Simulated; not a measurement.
# Zn8Sb8, PBEsol: a self-consistent calculation at fixed positions

Program: an electronic-structure code (development build), plane waves with its own PAW datasets. The cell is a crystal's, with a point defect. It was generated, and needn't be a real material.

## Input

Lengths are in Å, energies in eV and positions fractional. Keys for the starting density, mixing and convergence are left out.

```yaml
crystal:
  lattice:
    - [6.245013, 0.063979, -0.006756]
    - [0.079649, 7.758662, 0.028018]
    - [-0.008817, 0.029372, 8.241471]
  atoms:
    - { symbol: Zn, position: [0.448756, 0.11363, 0.849837] }
    - { symbol: Sb, position: [0.049192, 0.896828, 0.382463] }
    - { symbol: Zn, position: [0.980161, 0.384509, 0.128667] }
    - { symbol: Zn, position: [0.550179, 0.611975, 0.644725] }
    - { symbol: Zn, position: [0.543826, 0.894328, 0.140405] }
    - { symbol: Zn, position: [0.949015, 0.152791, 0.628352] }
    - { symbol: Zn, position: [0.077817, 0.608705, 0.856839] }
    - { symbol: Zn, position: [0.443688, 0.376718, 0.344114] }
    - { symbol: Sb, position: [0.15562, 0.070824, 0.097722] }
    - { symbol: Sb, position: [0.336669, 0.921134, 0.60481] }
    - { symbol: Sb, position: [0.635967, 0.42331, 0.889734] }
    - { symbol: Sb, position: [0.856683, 0.575854, 0.394055] }
    - { symbol: Sb, position: [0.868216, 0.923326, 0.895816] }
    - { symbol: Sb, position: [0.651721, 0.086632, 0.385261] }
    - { symbol: Sb, position: [0.335932, 0.574597, 0.120973] }
    - { symbol: Zn, position: [0.180826, 0.381497, 0.586382] }
kpoints:
  mp_grid: { grid: [3, 3, 3], shift: [0.0, 0.0, 0.5] }
magnetization:
  spin_polarized: false
scf:
  occupations: { method: cold, width: 0.0802 }
  lower_state_search: "off"
hamiltonian:
  pseudopotentials: { kind: paw }
  xc: pbesol
basis:
  ecutwfc: 420
```

## Result

- Free energy: -77507.6502 eV per cell, -4844.2281 eV per atom (its zero depends on the PAW datasets)
- Energy extrapolated to zero smearing: -77507.6524 eV per cell
- Valence electrons: 216
- k-points at the start of the run: 14
- Spin: not polarised

Electrons near each atom are the smooth valence density's integral over a sphere (radii in Å: Zn 1.40, Sb 1.40). The spheres may overlap, only waves up to 11 Å⁻¹ are summed, and the values aren't ionic charges.

| Atom | Electrons |
|---|---|
| Zn 1 | 11.16 |
| Sb 2 | 13.26 |
| Zn 3 | 11.15 |
| Zn 4 | 11.16 |
| Zn 5 | 11.15 |
| Zn 6 | 11.21 |
| Zn 7 | 11.01 |
| Zn 8 | 11.31 |
| Sb 9 | 13.20 |
| Sb 10 | 13.22 |
| Sb 11 | 13.11 |
| Sb 12 | 13.07 |
| Sb 13 | 13.10 |
| Sb 14 | 13.18 |
| Sb 15 | 13.20 |
| Zn 16 | 11.13 |

Long-wave Fourier components of the smooth valence density, as its integral over the cell times exp(-iG·r), in electrons:

| h k l | d, Å | Re | Im |
|---|---|---|---|
| 0 0 1 | 8.241 | -1.57 | -3.98 |
| 0 1 0 | 7.757 | 4.19 | -4.05 |
| 1 0 0 | 6.244 | 0.97 | -7.86 |
| 0 1 1 | 5.669 | -2.39 | 1.74 |
| 0 1 -1 | 5.628 | -3.31 | 1.08 |
| 1 0 -1 | 4.982 | 0.19 | 0.10 |
| 1 0 1 | 4.971 | -2.56 | -4.07 |
| 1 1 0 | 4.914 | 3.68 | 0.90 |
| 1 -1 0 | 4.816 | 3.57 | -1.70 |
| 1 1 1 | 4.226 | 4.21 | 6.81 |
| 1 1 -1 | 4.215 | -6.82 | 0.13 |
| 1 -1 -1 | 4.169 | -5.42 | 0.72 |
| 1 -1 1 | 4.147 | 0.73 | 4.52 |
| 0 0 2 | 4.121 | 7.55 | 2.64 |

This state isn't known to be the ground state.
